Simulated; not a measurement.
# V2N2, r2SCAN +U: a self-consistent calculation at fixed positions

Program: an electronic-structure code (development build), plane waves with its own PAW datasets. The cell is a known structure type with other elements put in, at an estimated volume. It was generated, and needn't be a real material.

## Input

Lengths are in Å, energies in eV and positions fractional. Keys for the starting density, mixing and convergence are left out.

```yaml
crystal:
  lattice:
    - [2.09632612, 2.09632612, 0.0]
    - [-2.09632612, 2.09632612, 0.0]
    - [0.0, 0.0, 4.19265224]
  symmetry: { detect: false, time_reversal: true }
  atoms:
    - { symbol: V, position: [0.0, 0.0, 0.0], spin: 2.0 }
    - { symbol: V, position: [0.5, 0.5, 0.5], spin: -2.0 }
    - { symbol: "N", position: [0.0, 0.0, 0.5] }
    - { symbol: "N", position: [0.5, 0.5, 0.0] }
kpoints:
  mp_grid: { grid: [6, 6, 4], shift: [0.0, 0.0, 0.0] }
magnetization:
  spin_polarized: true
scf:
  occupations: { method: fermi_dirac, width: 0.0234 }
hamiltonian:
  pseudopotentials: { kind: paw }
  xc: r2scan
  hubbard:
    projectors: all-electron-ortho-atomic
    sites: [{ species: V, l: d, u_eff: 2.07 }]
basis:
  ecutwfc: 500
```

## Result

- Free energy: -6605.2038 eV per cell, -1651.3010 eV per atom (its zero depends on the PAW datasets)
- Energy extrapolated to zero smearing: -6605.2034 eV per cell
- Valence electrons: 36
- k-points at the start of the run: 76
- Spin: collinear
- Total spin moment of the cell: about 0.0 μB

Electrons near each atom are the smooth valence density's integral over a sphere (radii in Å: V 1.40, N 1.02). The spheres may overlap, only waves up to 11 Å⁻¹ are summed, and the values aren't ionic charges. The spin moments are the program's own, from other spheres that don't overlap.

| Atom | Electrons | Spin moment, μB |
|---|---|---|
| V 1 | 12.77 | 1.43 |
| V 2 | 12.77 | -1.43 |
| N 3 | 5.12 | 0.02 |
| N 4 | 5.12 | -0.02 |

Long-wave Fourier components of the smooth valence density, as its integral over the cell times exp(-iG·r), in electrons:

| h k l | d, Å | Re | Im |
|---|---|---|---|
| 0 1 1 | 2.421 | 8.33 | 0.00 |
| 0 1 -1 | 2.421 | 8.33 | 0.00 |
| 1 0 1 | 2.421 | 8.31 | 0.00 |
| 1 0 -1 | 2.421 | 8.31 | 0.00 |
| 0 0 2 | 2.096 | 16.5 | 0.00 |
| 1 1 0 | 2.096 | 16.7 | 0.00 |
| 1 -1 0 | 2.096 | 16.7 | 0.00 |
| 1 1 1 | 1.875 | 0.13 | 0.00 |
| 1 1 -1 | 1.875 | -0.13 | 0.00 |
| 1 -1 1 | 1.875 | -0.13 | 0.00 |
| 1 -1 -1 | 1.875 | 0.13 | 0.00 |
| 0 1 2 | 1.712 | 0.11 | 0.00 |
| 0 1 -2 | 1.712 | -0.11 | 0.00 |
| 0 2 0 | 1.482 | 9.43 | 0.00 |

This state isn't known to be the ground state.
